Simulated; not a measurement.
# Cs2Eu2Ag2Se6, PBE: a self-consistent calculation at fixed positions

Program: an electronic-structure code (development build), plane waves with its own PAW datasets. The cell is a known structure type with other elements put in, at an estimated volume. It was generated, and needn't be a real material.

## Input

Lengths are in Å, energies in eV and positions fractional. Keys for the starting density, mixing and convergence are left out.

```yaml
crystal:
  lattice:
    - [4.36033, 0.0, 0.0]
    - [2.180165, -8.092809, 0.0]
    - [0.0, 0.0, -11.207256]
  atoms:
    - { symbol: Cs, position: [0.74485, 0.5103, 0.75] }
    - { symbol: Cs, position: [0.25515, 0.4897, 0.25] }
    - { symbol: Eu, position: [0.0, 0.0, 0.0] }
    - { symbol: Eu, position: [0.0, 0.0, 0.5] }
    - { symbol: Ag, position: [0.45835, 0.0833, 0.75] }
    - { symbol: Ag, position: [0.54165, 0.9167, 0.25] }
    - { symbol: Se, position: [0.06044, 0.87912, 0.75] }
    - { symbol: Se, position: [0.93956, 0.12088, 0.25] }
    - { symbol: Se, position: [0.37864, 0.24272, 0.96002] }
    - { symbol: Se, position: [0.62136, 0.75728, 0.46002] }
    - { symbol: Se, position: [0.62136, 0.75728, 0.03998] }
    - { symbol: Se, position: [0.37864, 0.24272, 0.53998] }
kpoints:
  mp_grid: { grid: [4, 3, 2], shift: [0.0, 0.5, 0.5] }
magnetization:
  spin_polarized: false
scf:
  occupations: { method: fermi_dirac, width: 0.0564 }
  lower_state_search: "off"
hamiltonian:
  pseudopotentials: { kind: paw }
  xc: pbe
basis:
  ecutwfc: 420
```

## Result

- Free energy: -76869.9935 eV per cell, -6405.8328 eV per atom (its zero depends on the PAW datasets)
- Energy extrapolated to zero smearing: -76869.7182 eV per cell
- Valence electrons: 186
- k-points at the start of the run: 7
- Spin: not polarised

Electrons near each atom are the smooth valence density's integral over a sphere (radii in Å: Cs 1.40, Eu 1.40, Ag 1.40, Se 1.40). The spheres may overlap, only waves up to 11 Å⁻¹ are summed, and the values aren't ionic charges.

| Atom | Electrons |
|---|---|
| Cs 1 | 6.69 |
| Cs 2 | 6.69 |
| Eu 3 | 14.64 |
| Eu 4 | 14.64 |
| Ag 5 | 18.01 |
| Ag 6 | 18.01 |
| Se 7 | 14.97 |
| Se 8 | 14.97 |
| Se 9 | 14.95 |
| Se 10 | 14.95 |
| Se 11 | 14.95 |
| Se 12 | 14.95 |

Long-wave Fourier components of the smooth valence density, as its integral over the cell times exp(-iG·r), in electrons:

| h k l | d, Å | Re | Im |
|---|---|---|---|
| 0 1 0 | 8.093 | 71.2 | 0.00 |
| 0 1 1 | 6.561 | 10.8 | 0.00 |
| 0 1 -1 | 6.561 | -10.8 | 0.00 |
| 0 0 2 | 5.604 | 3.35 | 0.00 |
| 0 1 2 | 4.607 | -8.34 | 0.00 |
| 0 1 -2 | 4.607 | -8.34 | 0.00 |
| 1 0 0 | 4.210 | -18.9 | 0.00 |
| 1 1 0 | 4.210 | -18.9 | 0.00 |
| 0 2 0 | 4.046 | -1.61 | 0.00 |
| 1 0 1 | 3.941 | 16.5 | 0.00 |
| 1 0 -1 | 3.941 | -16.5 | 0.00 |
| 1 1 1 | 3.941 | -16.5 | 0.00 |
| 1 1 -1 | 3.941 | 16.5 | 0.00 |
| 0 2 1 | 3.806 | 2.52 | 0.00 |

This state isn't known to be the ground state.
